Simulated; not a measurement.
# Ge2S4, a composed functional: a self-consistent calculation at fixed positions

Program: an electronic-structure code (development build), plane waves with its own PAW datasets. The cell is a known structure type with other elements put in, then strained and with its atoms displaced. It was generated, and needn't be a real material.

## Input

Lengths are in Å, energies in eV and positions fractional. Keys for the starting density, mixing and convergence are left out.

```yaml
crystal:
  lattice:
    - [-0.013316, 5.106073, 0.076461]
    - [5.035277, -0.013316, 0.044364]
    - [2.470956, 2.477395, -4.456666]
  atoms:
    - { symbol: Ge, position: [0.540498, 0.478731, 0.005612] }
    - { symbol: S, position: [0.4387, 0.863891, 0.774788] }
    - { symbol: S, position: [0.031042, 0.157663, 0.28011] }
    - { symbol: S, position: [0.875339, 0.392847, 0.763298] }
    - { symbol: S, position: [0.575405, 0.59369, 0.243637] }
    - { symbol: Ge, position: [0.258885, 0.70233, 0.490321] }
kpoints:
  mp_grid: { grid: [2, 2, 2], shift: [0, 0, 0] }
magnetization:
  spin_polarized: false
scf:
  occupations: { method: fermi_dirac, width: 0.0603 }
hamiltonian:
  pseudopotentials: { kind: paw }
  xc: { preset: r2scan0, exx: 0.193 }
basis:
  ecutwfc: 500
```

## Result

The hybrid ran on the mesh above. Its free energy and density were then corrected to a 4×4×4 mesh, by adding the change that an r2SCAN run showed between the two meshes.

- Free energy: -12220.4146 eV per cell, -2036.7358 eV per atom (its zero depends on the PAW datasets)
- Valence electrons: 52
- k-points at the start of the run: 8
- Spin: not polarised

Electrons near each atom are the smooth valence density's integral over a sphere (radii in Å: Ge 1.40, S 1.32). The spheres may overlap, only waves up to 11 Å⁻¹ are summed, and the values aren't ionic charges.

| Atom | Electrons |
|---|---|
| Ge 1 | 14.81 |
| S 2 | 5.49 |
| S 3 | 5.16 |
| S 4 | 6.05 |
| S 5 | 6.47 |
| Ge 6 | 13.67 |

Long-wave Fourier components of the smooth valence density, as its integral over the cell times exp(-iG·r), in electrons:

| h k l | d, Å | Re | Im |
|---|---|---|---|
| 0 0 1 | 4.515 | 0.46 | -1.06 |
| 1 0 0 | 4.502 | -12.1 | -6.11 |
| 0 1 0 | 4.431 | -16.2 | 8.72 |
| 1 0 1 | 4.387 | -12.5 | 13.5 |
| 0 1 1 | 4.364 | -9.31 | -9.97 |
| 1 -1 0 | 3.595 | -0.58 | 3.63 |
| 1 1 1 | 3.574 | 0.60 | -9.37 |
| 1 1 0 | 2.850 | 19.4 | -8.01 |
| 1 -1 -1 | 2.824 | 15.4 | 1.53 |
| 1 -1 1 | 2.800 | 17.7 | -15.0 |
| 1 1 2 | 2.757 | 18.3 | 9.54 |
| 1 0 -1 | 2.628 | -7.94 | 11.2 |
| 0 1 -1 | 2.604 | -6.09 | -9.84 |
| 0 1 2 | 2.563 | -10.8 | 8.04 |

This state isn't known to be the ground state.
